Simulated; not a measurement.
# GaSb, PBE: a self-consistent calculation at fixed positions

Program: an electronic-structure code (development build), plane waves with its own PAW datasets. The cell matches entry 9008847 of the Crystallography Open Database, at 0.985 times its volume per atom.

## Input

Lengths are in Å, energies in eV and positions fractional. Keys for the starting density, mixing and convergence are left out.

```yaml
crystal:
  lattice:
    - [0.0, 3.043461, 3.043461]
    - [3.043461, 0.0, 3.043461]
    - [3.043461, 3.043461, 0.0]
  atoms:
    - { symbol: Ga, position: [0.0, 0.0, 0.0] }
    - { symbol: Sb, position: [0.25, 0.25, 0.25] }
kpoints:
  mp_grid: { grid: [5, 5, 5], shift: [0.0, 0.0, 0.0] }
magnetization:
  spin_polarized: false
scf:
  occupations: { method: fermi_dirac }
  lower_state_search: "off"
hamiltonian:
  pseudopotentials: { kind: paw }
  xc: pbe
basis:
  ecutwfc: 420
```

## Result

- Free energy: -10267.7340 eV per cell, -5133.8670 eV per atom (its zero depends on the PAW datasets)
- Energy extrapolated to zero smearing: -10267.7314 eV per cell
- Valence electrons: 28
- k-points at the start of the run: 10
- Spin: not polarised

Electrons near each atom are the smooth valence density's integral over a sphere (radii in Å: Ga 1.40, Sb 1.40). The spheres may overlap, only waves up to 11 Å⁻¹ are summed, and the values aren't ionic charges.

| Atom | Electrons |
|---|---|
| Ga 1 | 12.08 |
| Sb 2 | 13.28 |

Long-wave Fourier components of the smooth valence density, as its integral over the cell times exp(-iG·r), in electrons:

| h k l | d, Å | Re | Im |
|---|---|---|---|
| 0 0 1 | 3.514 | 9.84 | -10.0 |
| 0 1 0 | 3.514 | 9.84 | -10.0 |
| 1 0 0 | 3.514 | 9.84 | -10.0 |
| 1 1 1 | 3.514 | 9.84 | 10.0 |
| 0 1 1 | 3.043 | 0.14 | 0.00 |
| 1 0 1 | 3.043 | 0.14 | 0.00 |
| 1 1 0 | 3.043 | 0.14 | 0.00 |
| 1 2 1 | 2.152 | 13.7 | 0.00 |
| 2 1 1 | 2.152 | 13.7 | 0.00 |
| 0 1 -1 | 2.152 | 13.7 | 0.00 |
| 1 0 -1 | 2.152 | 13.7 | 0.00 |
| 1 1 2 | 2.152 | 13.7 | 0.00 |
| 1 -1 0 | 2.152 | 13.7 | 0.00 |
| 0 1 2 | 1.835 | 6.40 | 5.18 |

This state isn't known to be the ground state.
